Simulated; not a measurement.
# Cs2S4Ag6, PBE: a self-consistent calculation at fixed positions

Program: an electronic-structure code (development build), plane waves with its own PAW datasets. The cell is strained, with displaced atoms. It was generated, and needn't be a real material.

## Input

Lengths are in Å, energies in eV and positions fractional. Keys for the starting density, mixing and convergence are left out.

```yaml
crystal:
  lattice:
    - [-0.010944, 4.333346, -0.01581]
    - [8.086108, -2.187138, -0.033519]
    - [3.548131, 0.021337, -8.258421]
  atoms:
    - { symbol: Cs, position: [0.133191, 0.274303, 0.95906] }
    - { symbol: Cs, position: [0.843466, 0.736787, 0.04082] }
    - { symbol: S, position: [0.167041, 0.377526, 0.32114] }
    - { symbol: S, position: [0.80328, 0.608877, 0.677764] }
    - { symbol: Ag, position: [0.604447, 0.191276, 0.354379] }
    - { symbol: Ag, position: [0.416328, 0.807035, 0.651928] }
    - { symbol: Ag, position: [0.69659, 0.384966, 0.568136] }
    - { symbol: Ag, position: [0.333161, 0.622949, 0.422452] }
    - { symbol: Ag, position: [0.061948, 0.112162, 0.609884] }
    - { symbol: Ag, position: [0.936286, 0.896419, 0.397304] }
    - { symbol: S, position: [0.500527, 0.02735, 0.781091] }
    - { symbol: S, position: [0.477778, 0.958597, 0.236473] }
kpoints:
  mp_grid: { grid: [4, 3, 3], shift: [0.0, 0.0, 0.0] }
magnetization:
  spin_polarized: false
scf:
  occupations: { method: fermi_dirac }
  lower_state_search: "off"
hamiltonian:
  pseudopotentials: { kind: paw }
  xc: pbe
basis:
  ecutwfc: 420
```

## Result

- Free energy: -60497.6382 eV per cell, -5041.4698 eV per atom (its zero depends on the PAW datasets)
- Energy extrapolated to zero smearing: -60497.6329 eV per cell
- Valence electrons: 156
- k-points at the start of the run: 19
- Spin: not polarised

Electrons near each atom are the smooth valence density's integral over a sphere (radii in Å: Cs 1.40, S 1.32, Ag 1.40). The spheres may overlap, only waves up to 11 Å⁻¹ are summed, and the values aren't ionic charges.

| Atom | Electrons |
|---|---|
| Cs 1 | 6.70 |
| Cs 2 | 6.70 |
| S 3 | 5.30 |
| S 4 | 5.31 |
| Ag 5 | 18.09 |
| Ag 6 | 18.04 |
| Ag 7 | 18.08 |
| Ag 8 | 18.06 |
| Ag 9 | 18.05 |
| Ag 10 | 18.08 |
| S 11 | 5.30 |
| S 12 | 5.34 |

Long-wave Fourier components of the smooth valence density, as the integral over the cell of the density times exp(-iG·r), in electrons:

| h k l | d, Å | Re | Im |
|---|---|---|---|
| 0 0 1 | 8.240 | -69.9 | 0.02 |
| 0 1 0 | 7.408 | 14.9 | 0.16 |
| 0 1 1 | 7.096 | -5.14 | 0.79 |
| 0 1 -1 | 4.660 | 0.21 | 0.34 |
| 0 1 2 | 4.430 | -14.4 | -0.17 |
| 1 -1 0 | 4.168 | -3.69 | 4.02 |
| 1 0 0 | 4.151 | -8.38 | 3.18 |
| 0 0 2 | 4.120 | 12.3 | 1.93 |
| 0 2 1 | 4.034 | -3.65 | 0.72 |
| 1 0 1 | 3.898 | 10.6 | -2.29 |
| 1 -1 -1 | 3.887 | 5.02 | -1.63 |
| 0 2 0 | 3.704 | -14.0 | 0.54 |
| 1 -1 1 | 3.571 | 3.22 | -0.37 |
| 0 2 2 | 3.548 | 3.89 | 2.15 |

This state isn't known to be the ground state.
